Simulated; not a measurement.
# Ni4Ho4, PBE +U: a self-consistent calculation at fixed positions

Program: an electronic-structure code (development build), plane waves with its own PAW datasets. The cell matches entry 1527413 of the Crystallography Open Database, at 1.002 times its volume per atom.

## Input

Lengths are in Å, energies in eV and positions fractional. Keys for the starting density, mixing and convergence are left out.

```yaml
crystal:
  lattice:
    - [7.01474086, 0.0, 0.0]
    - [0.0, 4.14279988, 0.0]
    - [0.0, 0.0, 5.4336723]
  atoms:
    - { symbol: Ni, position: [0.027, 0.25, 0.615], spin: 2.0 }
    - { symbol: Ni, position: [0.473, 0.75, 0.115], spin: 2.0 }
    - { symbol: Ni, position: [0.527, 0.25, 0.885], spin: 2.0 }
    - { symbol: Ni, position: [0.973, 0.75, 0.385], spin: 2.0 }
    - { symbol: Ho, position: [0.181, 0.25, 0.128], spin: 4.0 }
    - { symbol: Ho, position: [0.319, 0.75, 0.628], spin: 4.0 }
    - { symbol: Ho, position: [0.681, 0.25, 0.372], spin: 4.0 }
    - { symbol: Ho, position: [0.819, 0.75, 0.872], spin: 4.0 }
kpoints:
  mp_grid: { grid: [3, 4, 4], shift: [0.5, 0.5, 0.0] }
magnetization:
  spin_polarized: true
scf:
  occupations: { method: fermi_dirac }
hamiltonian:
  pseudopotentials: { kind: paw }
  xc: pbe
  hubbard:
    projectors: all-electron-ortho-atomic
    sites:
      - { species: Ho, l: f, u: 3.66, j: 0.96 }
      - { species: Ni, l: d, u: 6.27, j: 0.92 }
basis:
  ecutwfc: 420
```

## Result

- Free energy: -68632.8468 eV per cell, -8579.1058 eV per atom (its zero depends on the PAW datasets)
- Energy extrapolated to zero smearing: -68632.7298 eV per cell
- Valence electrons: 156
- k-points at the start of the run: 24 (the crystal's symmetry wasn't imposed)
- Spin: collinear
- Total spin moment of the cell: about 16.5 μB

Electrons near each atom are the smooth valence density's integral over a sphere (radii in Å: Ni 1.38, Ho 1.40). The spheres may overlap, only waves up to 11 Å⁻¹ are summed, and the values aren't ionic charges. The spin moments are the program's own, from other spheres that don't overlap.

| Atom | Electrons | Spin moment, μB |
|---|---|---|
| Ni 1 | 17.80 | -0.01 |
| Ni 2 | 17.80 | -0.01 |
| Ni 3 | 17.80 | -0.01 |
| Ni 4 | 17.80 | -0.01 |
| Ho 5 | 18.78 | 4.00 |
| Ho 6 | 18.78 | 4.00 |
| Ho 7 | 18.78 | 4.00 |
| Ho 8 | 18.78 | 4.00 |

Long-wave Fourier components of the smooth valence density, as its integral over the cell times exp(-iG·r), in electrons:

| h k l | d, Å | Re | Im |
|---|---|---|---|
| 1 0 1 | 4.296 | -27.3 | 0.00 |
| 1 0 -1 | 4.296 | -27.3 | 0.00 |
| 2 0 0 | 3.507 | 17.2 | 0.00 |
| 0 1 1 | 3.295 | -3.03 | 0.00 |
| 0 1 -1 | 3.295 | 3.03 | 0.00 |
| 1 1 1 | 2.982 | -26.6 | 0.00 |
| 1 1 -1 | 2.982 | -26.6 | 0.00 |
| 1 -1 1 | 2.982 | 26.6 | 0.00 |
| 1 -1 -1 | 2.982 | 26.6 | 0.00 |
| 2 0 1 | 2.947 | -17.0 | 0.00 |
| 2 0 -1 | 2.947 | 17.0 | 0.00 |
| 0 0 2 | 2.717 | 4.46 | 0.00 |
| 2 1 0 | 2.677 | -54.7 | 0.00 |
| 2 -1 0 | 2.677 | 54.7 | 0.00 |

This state isn't known to be the ground state. An open f shell has many self-consistent states, and a run often ends in a higher one.
